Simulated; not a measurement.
# As8Bi4, r2SCAN: a self-consistent calculation at fixed positions

Program: an electronic-structure code (development build), plane waves with its own PAW datasets. The cell is a known structure type with other elements put in, then strained and with its atoms displaced. It was generated, and needn't be a real material.

## Input

Lengths are in Å, energies in eV and positions fractional. Keys for the starting density, mixing and convergence are left out.

```yaml
crystal:
  lattice:
    - [10.704539, 0.013129, -0.022364]
    - [0.007172, 5.859194, -0.003474]
    - [-0.011681, -0.003322, 5.595469]
  atoms:
    - { symbol: As, position: [0.005086, 0.276969, 0.951404] }
    - { symbol: As, position: [0.011352, 0.731972, 0.437346] }
    - { symbol: As, position: [0.508537, 0.768203, 0.440202] }
    - { symbol: As, position: [0.490904, 0.225928, 0.923932] }
    - { symbol: As, position: [0.122694, 0.434008, 0.571378] }
    - { symbol: As, position: [0.883957, 0.563831, 0.060738] }
    - { symbol: As, position: [0.381408, 0.960242, 0.096126] }
    - { symbol: As, position: [0.617598, 0.044061, 0.576918] }
    - { symbol: Bi, position: [0.149771, 0.098207, 0.267666] }
    - { symbol: Bi, position: [0.841014, 0.889306, 0.771718] }
    - { symbol: Bi, position: [0.34518, 0.597483, 0.771159] }
    - { symbol: Bi, position: [0.656896, 0.404833, 0.261048] }
kpoints:
  mp_grid: { grid: [2, 3, 3], shift: [0.5, 0.0, 0.5] }
magnetization:
  spin_polarized: false
scf:
  occupations: { method: cold, width: 0.0232 }
  lower_state_search: "off"
hamiltonian:
  pseudopotentials: { kind: paw }
  xc: r2scan
basis:
  ecutwfc: 500
```

## Result

- Free energy: -88554.0606 eV per cell, -7379.5050 eV per atom (its zero depends on the PAW datasets)
- Energy extrapolated to zero smearing: -88554.0600 eV per cell
- Valence electrons: 180
- k-points at the start of the run: 9
- Spin: not polarised

Electrons near each atom are the smooth valence density's integral over a sphere (radii in Å: As 1.40, Bi 1.40). The spheres may overlap, only waves up to 11 Å⁻¹ are summed, and the values aren't ionic charges.

| Atom | Electrons |
|---|---|
| As 1 | 14.26 |
| As 2 | 14.18 |
| As 3 | 14.32 |
| As 4 | 14.26 |
| As 5 | 14.26 |
| As 6 | 14.31 |
| As 7 | 14.27 |
| As 8 | 14.35 |
| Bi 9 | 12.96 |
| Bi 10 | 12.89 |
| Bi 11 | 12.83 |
| Bi 12 | 12.81 |

Long-wave Fourier components of the smooth valence density, as its integral over the cell times exp(-iG·r), in electrons:

| h k l | d, Å | Re | Im |
|---|---|---|---|
| 1 0 0 | 10.704 | 0.06 | -1.48 |
| 0 1 0 | 5.859 | 0.29 | 0.58 |
| 0 0 1 | 5.595 | 0.46 | -0.51 |
| 2 0 0 | 5.352 | 38.1 | -3.00 |
| 1 1 0 | 5.145 | -25.4 | 0.24 |
| 1 -1 0 | 5.134 | -17.3 | -0.21 |
| 1 0 -1 | 4.967 | 3.24 | 2.22 |
| 1 0 1 | 4.950 | 0.47 | -0.77 |
| 0 1 -1 | 4.049 | -2.36 | -24.7 |
| 0 1 1 | 4.044 | -1.04 | -28.6 |
| 2 1 0 | 3.957 | -33.0 | -0.74 |
| 2 -1 0 | 3.947 | 34.5 | 0.11 |
| 2 0 -1 | 3.876 | 17.0 | 49.1 |
| 2 0 1 | 3.860 | -16.5 | 47.0 |

This state isn't known to be the ground state.
